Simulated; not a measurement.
# Bi2Ba2Ag2, PBE: a self-consistent calculation at fixed positions

Program: an electronic-structure code (development build), plane waves with its own PAW datasets. The cell is disordered. It was generated, and needn't be a real material.

## Input

Lengths are in Å, energies in eV and positions fractional. Keys for the starting density, mixing and convergence are left out.

```yaml
crystal:
  lattice:
    - [6.304004, 0.077909, -1.355619]
    - [-0.330369, 5.053913, -0.847245]
    - [0.267163, -0.803377, 6.377039]
  atoms:
    - { symbol: Bi, position: [0.378525, 0.40028, 0.097874] }
    - { symbol: Bi, position: [0.53034, 0.585068, 0.598211] }
    - { symbol: Ba, position: [0.228589, 0.073364, 0.558623] }
    - { symbol: Ba, position: [0.916694, 0.682038, 0.025348] }
    - { symbol: Ag, position: [0.788757, 0.27564, 0.313189] }
    - { symbol: Ag, position: [0.768298, 0.078465, 0.696493] }
kpoints:
  mp_grid: { grid: [3, 4, 3], shift: [0.5, 0.5, 0.0] }
magnetization:
  spin_polarized: false
scf:
  occupations: { method: fermi_dirac, width: 0.144 }
  lower_state_search: "off"
hamiltonian:
  pseudopotentials: { kind: paw }
  xc: pbe
basis:
  ecutwfc: 420
```

## Result

- Free energy: -51873.9430 eV per cell, -8645.6572 eV per atom (its zero depends on the PAW datasets)
- Energy extrapolated to zero smearing: -51873.8332 eV per cell
- Valence electrons: 88
- k-points at the start of the run: 18
- Spin: not polarised

Electrons near each atom are the smooth valence density's integral over a sphere (radii in Å: Bi 1.40, Ba 1.40, Ag 1.40). The spheres may overlap, only waves up to 11 Å⁻¹ are summed, and the values aren't ionic charges.

| Atom | Electrons |
|---|---|
| Bi 1 | 12.89 |
| Bi 2 | 12.99 |
| Ba 3 | 7.44 |
| Ba 4 | 7.41 |
| Ag 5 | 18.05 |
| Ag 6 | 18.05 |

Long-wave Fourier components of the smooth valence density, as the integral over the cell of the density times exp(-iG·r), in electrons:

| h k l | d, Å | Re | Im |
|---|---|---|---|
| 1 0 0 | 6.340 | -8.14 | 23.7 |
| 0 0 1 | 6.056 | -11.7 | 1.83 |
| 0 1 0 | 4.904 | -4.57 | -21.6 |
| 1 0 -1 | 4.841 | 8.63 | -6.52 |
| 0 1 -1 | 4.522 | 2.05 | -11.0 |
| 1 0 1 | 4.029 | 0.31 | -14.3 |
| 1 -1 0 | 4.016 | 2.71 | 10.7 |
| 1 1 -1 | 3.814 | -9.81 | 19.8 |
| 1 1 0 | 3.755 | 25.2 | 7.45 |
| 1 -1 1 | 3.562 | -6.04 | 1.41 |
| 0 1 1 | 3.356 | -18.5 | 19.4 |
| 2 0 0 | 3.170 | -18.0 | 16.8 |
| 1 -1 -1 | 3.166 | 16.2 | -14.6 |
| 2 0 -1 | 3.045 | -2.28 | 8.24 |

This state isn't known to be the ground state.
